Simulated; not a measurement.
# Sc6Sn2B2, PBE: a self-consistent calculation at fixed positions

Program: an electronic-structure code (development build), plane waves with its own PAW datasets. The cell is disordered. It was generated, and needn't be a real material.

## Input

Lengths are in Å, energies in eV and positions fractional. Keys for the starting density, mixing and convergence are left out.

```yaml
crystal:
  lattice:
    - [5.92974, 0.962364, -1.156332]
    - [0.949698, 4.841193, 0.050932]
    - [1.438159, 0.194635, 6.756696]
  atoms:
    - { symbol: Sc, position: [0.970024, 0.69398, 0.140965] }
    - { symbol: Sc, position: [0.883326, 0.895477, 0.683147] }
    - { symbol: Sc, position: [0.475804, 0.918972, 0.948085] }
    - { symbol: Sc, position: [0.212906, 0.110099, 0.322309] }
    - { symbol: Sc, position: [0.748733, 0.300526, 0.994059] }
    - { symbol: Sc, position: [0.389649, 0.482878, 0.681968] }
    - { symbol: Sn, position: [0.796107, 0.438751, 0.481708] }
    - { symbol: Sn, position: [0.424465, 0.526954, 0.277074] }
    - { symbol: B, position: [0.123549, 0.338511, 0.90069] }
    - { symbol: B, position: [0.200769, 0.093778, 0.677029] }
kpoints:
  mp_grid: { grid: [3, 4, 3], shift: [0.0, 0.0, 0.5] }
magnetization:
  spin_polarized: false
scf:
  occupations: { method: fermi_dirac }
  lower_state_search: "off"
hamiltonian:
  pseudopotentials: { kind: paw }
  xc: pbe
basis:
  ecutwfc: 420
```

## Result

- Free energy: -25173.6017 eV per cell, -2517.3602 eV per atom (its zero depends on the PAW datasets)
- Energy extrapolated to zero smearing: -25173.4447 eV per cell
- Valence electrons: 100
- k-points at the start of the run: 19
- Spin: not polarised

Electrons near each atom are the smooth valence density's integral over a sphere (radii in Å: Sc 1.40, Sn 1.40, B 1.15). The spheres may overlap, only waves up to 11 Å⁻¹ are summed, and the values aren't ionic charges.

| Atom | Electrons |
|---|---|
| Sc 1 | 9.68 |
| Sc 2 | 9.59 |
| Sc 3 | 9.72 |
| Sc 4 | 9.70 |
| Sc 5 | 9.77 |
| Sc 6 | 9.70 |
| Sn 7 | 12.57 |
| Sn 8 | 12.70 |
| B 9 | 2.63 |
| B 10 | 2.62 |

Long-wave Fourier components of the smooth valence density, as its integral over the cell times exp(-iG·r), in electrons:

| h k l | d, Å | Re | Im |
|---|---|---|---|
| 0 0 1 | 6.890 | -0.67 | -4.80 |
| 1 0 0 | 5.755 | -2.89 | 2.67 |
| 0 1 0 | 4.628 | -13.6 | -2.59 |
| 1 0 -1 | 4.429 | 3.34 | 2.29 |
| 1 1 0 | 4.408 | 9.12 | -3.86 |
| 1 0 1 | 4.405 | -10.9 | 1.57 |
| 0 1 1 | 3.983 | 9.58 | 13.2 |
| 1 1 1 | 3.832 | -13.6 | 4.38 |
| 0 1 -1 | 3.715 | 9.47 | -4.90 |
| 1 1 -1 | 3.605 | 1.58 | 5.03 |
| 0 0 2 | 3.445 | -2.52 | -1.63 |
| 1 -1 0 | 3.127 | 6.73 | -7.09 |
| 1 0 -2 | 2.963 | -3.25 | 30.0 |
| 1 0 2 | 2.949 | 7.58 | 10.7 |

This state isn't known to be the ground state.
